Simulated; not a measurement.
# Pb2Pt4O8, PBE: a self-consistent calculation at fixed positions

Program: an electronic-structure code (development build), plane waves with its own PAW datasets. The cell is disordered. It was generated, and needn't be a real material.

## Input

Lengths are in Å, energies in eV and positions fractional. Keys for the starting density, mixing and convergence are left out.

```yaml
crystal:
  lattice:
    - [6.380953, 1.132228, 0.34488]
    - [-0.352586, 5.16368, 0.050056]
    - [-0.823043, 0.365199, 6.117519]
  atoms:
    - { symbol: Pb, position: [0.863753, 0.945453, 0.998876] }
    - { symbol: Pb, position: [0.843147, 0.37227, 0.314499] }
    - { symbol: Pt, position: [0.295038, 0.718287, 0.806152] }
    - { symbol: Pt, position: [0.290402, 0.179678, 0.222018] }
    - { symbol: Pt, position: [0.124464, 0.249146, 0.730825] }
    - { symbol: Pt, position: [0.613386, 0.947223, 0.569816] }
    - { symbol: O, position: [0.771228, 0.458147, 0.694282] }
    - { symbol: O, position: [0.606373, 0.631421, 0.034496] }
    - { symbol: O, position: [0.06015, 0.96557, 0.450356] }
    - { symbol: O, position: [0.484924, 0.070792, 0.915038] }
    - { symbol: O, position: [0.131787, 0.602243, 0.463565] }
    - { symbol: O, position: [0.162473, 0.635789, 0.158167] }
    - { symbol: O, position: [0.409125, 0.723181, 0.315467] }
    - { symbol: O, position: [0.478352, 0.403261, 0.498788] }
kpoints:
  mp_grid: { grid: [3, 4, 3], shift: [0.0, 0.0, 0.0] }
magnetization:
  spin_polarized: false
scf:
  occupations: { method: fermi_dirac }
  lower_state_search: "off"
hamiltonian:
  pseudopotentials: { kind: paw }
  xc: pbe
basis:
  ecutwfc: 420
```

## Result

- Free energy: -78413.7255 eV per cell, -5600.9804 eV per atom (its zero depends on the PAW datasets)
- Energy extrapolated to zero smearing: -78413.4993 eV per cell
- Valence electrons: 148
- k-points at the start of the run: 19
- Spin: not polarised

Electrons near each atom are the smooth valence density's integral over a sphere (radii in Å: Pb 1.40, Pt 1.40, O 0.95). The spheres may overlap, only waves up to 11 Å⁻¹ are summed, and the values aren't ionic charges.

| Atom | Electrons |
|---|---|
| Pb 1 | 11.89 |
| Pb 2 | 11.89 |
| Pt 3 | 16.53 |
| Pt 4 | 16.50 |
| Pt 5 | 16.62 |
| Pt 6 | 16.54 |
| O 7 | 5.31 |
| O 8 | 5.35 |
| O 9 | 5.36 |
| O 10 | 5.36 |
| O 11 | 5.34 |
| O 12 | 5.37 |
| O 13 | 5.24 |
| O 14 | 5.29 |

Long-wave Fourier components of the smooth valence density, as the integral over the cell of the density times exp(-iG·r), in electrons:

| h k l | d, Å | Re | Im |
|---|---|---|---|
| 1 0 0 | 6.433 | -2.56 | -18.9 |
| 0 0 1 | 6.146 | -7.95 | 5.18 |
| 0 1 0 | 5.127 | 8.31 | -2.26 |
| 1 0 -1 | 4.625 | 1.28 | -2.49 |
| 1 0 1 | 4.282 | 3.47 | -5.36 |
| 1 1 0 | 4.251 | -6.95 | -8.56 |
| 0 1 1 | 4.114 | -3.04 | 12.1 |
| 1 -1 0 | 3.804 | -4.16 | 15.6 |
| 0 1 -1 | 3.781 | 10.8 | 2.26 |
| 1 1 1 | 3.530 | 5.88 | 3.65 |
| 1 1 -1 | 3.464 | 2.43 | 1.50 |
| 1 -1 -1 | 3.405 | 26.9 | 2.48 |
| 2 0 0 | 3.216 | -13.8 | -4.75 |
| 1 -1 1 | 3.088 | -7.38 | -6.94 |

This state isn't known to be the ground state.
